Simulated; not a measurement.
# Si2S2Hf2, r2SCAN: a self-consistent calculation at fixed positions

Program: an electronic-structure code (development build), plane waves with its own PAW datasets. The cell matches entry 1538432 of the Crystallography Open Database, at 0.985 times its volume per atom.

## Input

Lengths are in Å, energies in eV and positions fractional. Keys for the starting density, mixing and convergence are left out.

```yaml
crystal:
  lattice:
    - [3.502772, 0.0, 0.0]
    - [0.0, 3.502772, 0.0]
    - [0.0, 0.0, 7.960845]
  atoms:
    - { symbol: Si, position: [0.0, 0.0, 0.0] }
    - { symbol: Si, position: [0.5, 0.5, 0.0] }
    - { symbol: S, position: [0.0, 0.5, 0.615] }
    - { symbol: S, position: [0.5, 0.0, 0.385] }
    - { symbol: Hf, position: [0.0, 0.5, 0.269] }
    - { symbol: Hf, position: [0.5, 0.0, 0.731] }
kpoints:
  mp_grid: { grid: [5, 5, 3], shift: [0.5, 0.5, 0.5] }
magnetization:
  spin_polarized: false
scf:
  occupations: { method: gaussian, width: 0.045 }
  lower_state_search: "off"
hamiltonian:
  pseudopotentials: { kind: paw }
  xc: r2scan
basis:
  ecutwfc: 500
```

## Result

- Free energy: -34563.3905 eV per cell, -5760.5651 eV per atom (its zero depends on the PAW datasets)
- Energy extrapolated to zero smearing: -34563.3905 eV per cell
- Valence electrons: 72
- k-points at the start of the run: 12
- Spin: not polarised

Electrons near each atom are the smooth valence density's integral over a sphere (radii in Å: Si 1.40, S 1.32, Hf 1.40). The spheres may overlap, only waves up to 11 Å⁻¹ are summed, and the values aren't ionic charges.

| Atom | Electrons |
|---|---|
| Si 1 | 3.75 |
| Si 2 | 3.75 |
| S 3 | 5.56 |
| S 4 | 5.56 |
| Hf 5 | 24.06 |
| Hf 6 | 24.06 |

Long-wave Fourier components of the smooth valence density, as its integral over the cell times exp(-iG·r), in electrons:

| h k l | d, Å | Re | Im |
|---|---|---|---|
| 0 0 1 | 7.961 | -7.02 | 0.00 |
| 0 0 2 | 3.980 | -34.5 | 0.00 |
| 0 1 1 | 3.206 | 0.00 | 32.1 |
| 0 1 -1 | 3.206 | 0.00 | -32.1 |
| 1 0 1 | 3.206 | 0.00 | -32.1 |
| 1 0 -1 | 3.206 | 0.00 | 32.1 |
| 0 0 3 | 2.654 | 14.7 | 0.00 |
| 0 1 2 | 2.630 | 0.00 | -3.30 |
| 0 1 -2 | 2.630 | 0.00 | 3.30 |
| 1 0 2 | 2.630 | 0.00 | 3.30 |
| 1 0 -2 | 2.630 | 0.00 | -3.30 |
| 1 1 0 | 2.477 | -32.6 | 0.00 |
| 1 -1 0 | 2.477 | -32.6 | 0.00 |
| 1 1 1 | 2.365 | 6.59 | 0.00 |

This state isn't known to be the ground state.
